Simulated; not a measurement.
# Eu3Ga3Ni4, a composed functional: a self-consistent calculation at fixed positions

Program: an electronic-structure code (development build), plane waves with its own PAW datasets. The cell is a crystal's, with a point defect. It was generated, and needn't be a real material.

## Input

Lengths are in Å, energies in eV and positions fractional. Keys for the starting density, mixing and convergence are left out.

```yaml
crystal:
  lattice:
    - [-3.750197, 3.692987, 3.718863]
    - [3.736155, -3.692472, 3.704306]
    - [3.730789, 3.673064, -3.718348]
  atoms:
    - { symbol: Eu, position: [0.992854, 0.495015, 0.481497] }
    - { symbol: Eu, position: [0.494832, 0.995631, 0.498046] }
    - { symbol: Eu, position: [0.501346, 0.499394, 0.00957] }
    - { symbol: Ga, position: [0.417972, 0.99945, 0.993926] }
    - { symbol: Ga, position: [0.991349, 0.008511, 0.420545] }
    - { symbol: Ga, position: [0.004812, 0.425382, 0.008742] }
    - { symbol: Ni, position: [0.225266, 0.223562, 0.230092] }
    - { symbol: Ni, position: [0.7435, 0.994906, 0.988896] }
    - { symbol: Ni, position: [0.989044, 0.983945, 0.751333] }
    - { symbol: Ni, position: [0.999293, 0.757128, 0.000852] }
kpoints:
  mp_grid: { grid: [4, 4, 4], shift: [0.5, 0.5, 0.5] }
magnetization:
  spin_polarized: false
scf:
  occupations: { method: fermi_dirac, width: 0.0186 }
  lower_state_search: "off"
hamiltonian:
  pseudopotentials: { kind: paw }
  xc: { exchange: { rpbe: 0.19, slater: 0.81 }, correlation: lyp }
basis:
  ecutwfc: 420
```

## Result

- Free energy: -59735.2534 eV per cell, -5973.5253 eV per atom (its zero depends on the PAW datasets)
- Energy extrapolated to zero smearing: -59735.1316 eV per cell
- Valence electrons: 162
- k-points at the start of the run: 32
- Spin: not polarised

Electrons near each atom are the smooth valence density's integral over a sphere (radii in Å: Eu 1.40, Ga 1.40, Ni 1.38). The spheres may overlap, only waves up to 11 Å⁻¹ are summed, and the values aren't ionic charges.

| Atom | Electrons |
|---|---|
| Eu 1 | 14.77 |
| Eu 2 | 14.76 |
| Eu 3 | 14.75 |
| Ga 4 | 12.36 |
| Ga 5 | 12.28 |
| Ga 6 | 12.31 |
| Ni 7 | 17.56 |
| Ni 8 | 17.80 |
| Ni 9 | 17.72 |
| Ni 10 | 17.75 |

Long-wave Fourier components of the smooth valence density, as its integral over the cell times exp(-iG·r), in electrons:

| h k l | d, Å | Re | Im |
|---|---|---|---|
| 1 0 -1 | 5.274 | 11.8 | 1.21 |
| 1 -1 0 | 5.258 | 11.1 | -0.01 |
| 0 1 0 | 5.254 | 34.9 | -3.39 |
| 0 0 1 | 5.230 | 33.9 | -7.00 |
| 1 0 0 | 5.229 | 33.6 | -3.62 |
| 0 1 -1 | 5.228 | 13.3 | -2.23 |
| 1 -1 -1 | 3.733 | 9.75 | 2.68 |
| 1 1 -1 | 3.712 | 13.1 | -3.36 |
| 1 -1 1 | 3.683 | 9.86 | -4.77 |
| 2 -1 -1 | 3.048 | -20.2 | -13.3 |
| 1 -2 0 | 3.040 | -0.97 | 13.8 |
| 1 0 -2 | 3.037 | -1.07 | 12.8 |
| 2 0 -1 | 3.036 | 0.37 | -15.8 |
| 1 1 -2 | 3.030 | -19.3 | 11.8 |

This state isn't known to be the ground state.
